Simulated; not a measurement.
# Ag2Ce2, r2SCANh: a self-consistent calculation at fixed positions

Program: an electronic-structure code (development build), plane waves with its own PAW datasets. The cell is strained, with displaced atoms. It was generated, and needn't be a real material.

## Input

Lengths are in Å, energies in eV and positions fractional. Keys for the starting density, mixing and convergence are left out.

```yaml
crystal:
  lattice:
    - [3.812638, -0.065191, -3.804181]
    - [-0.037347, 3.879392, 0.027844]
    - [3.868854, -0.009503, 3.860398]
  atoms:
    - { symbol: Ag, position: [0.992393, 0.998737, 0.005031] }
    - { symbol: Ag, position: [0.527866, 0.001612, 0.507317] }
    - { symbol: Ce, position: [0.014827, 0.531655, 0.522799] }
    - { symbol: Ce, position: [0.495472, 0.507464, 0.010104] }
kpoints:
  mp_grid: { grid: [2, 3, 2], shift: [0, 0, 0] }
magnetization:
  spin_polarized: false
scf:
  occupations: { method: fermi_dirac }
hamiltonian:
  pseudopotentials: { kind: paw }
  xc: r2scanh
basis:
  ecutwfc: 500
```

## Result

The hybrid ran on the mesh above. Its free energy and density were then corrected to a 4×5×4 mesh, by adding the change that an r2SCAN run showed between the two meshes.

- Free energy: -28384.8567 eV per cell, -7096.2142 eV per atom (its zero depends on the PAW datasets)
- Valence electrons: 62
- k-points at the start of the run: 8
- Spin: not polarised

Electrons near each atom are the smooth valence density's integral over a sphere (radii in Å: Ag 1.40, Ce 1.40). The spheres may overlap, only waves up to 11 Å⁻¹ are summed, and the values aren't ionic charges.

| Atom | Electrons |
|---|---|
| Ag 1 | 18.09 |
| Ag 2 | 18.09 |
| Ce 3 | 9.18 |
| Ce 4 | 9.18 |

Long-wave Fourier components of the smooth valence density, as its integral over the cell times exp(-iG·r), in electrons:

| h k l | d, Å | Re | Im |
|---|---|---|---|
| 0 0 1 | 5.465 | 0.08 | 0.93 |
| 1 0 0 | 5.385 | 0.20 | 2.65 |
| 0 1 0 | 3.878 | 17.0 | 1.54 |
| 1 0 1 | 3.840 | 16.7 | -1.29 |
| 1 0 -1 | 3.832 | 16.7 | -1.63 |
| 1 -1 0 | 3.183 | 0.18 | 2.52 |
| 0 1 -1 | 3.168 | -0.01 | -0.31 |
| 0 1 1 | 3.158 | -0.24 | -0.67 |
| 1 1 0 | 3.112 | 0.40 | 4.39 |
| 1 -1 1 | 2.756 | 31.0 | -2.48 |
| 1 -1 -1 | 2.746 | 30.9 | 0.90 |
| 0 0 2 | 2.733 | 30.8 | -3.37 |
| 1 1 -1 | 2.706 | 30.5 | -0.98 |
| 1 1 1 | 2.703 | 29.9 | -4.23 |

This state isn't known to be the ground state.
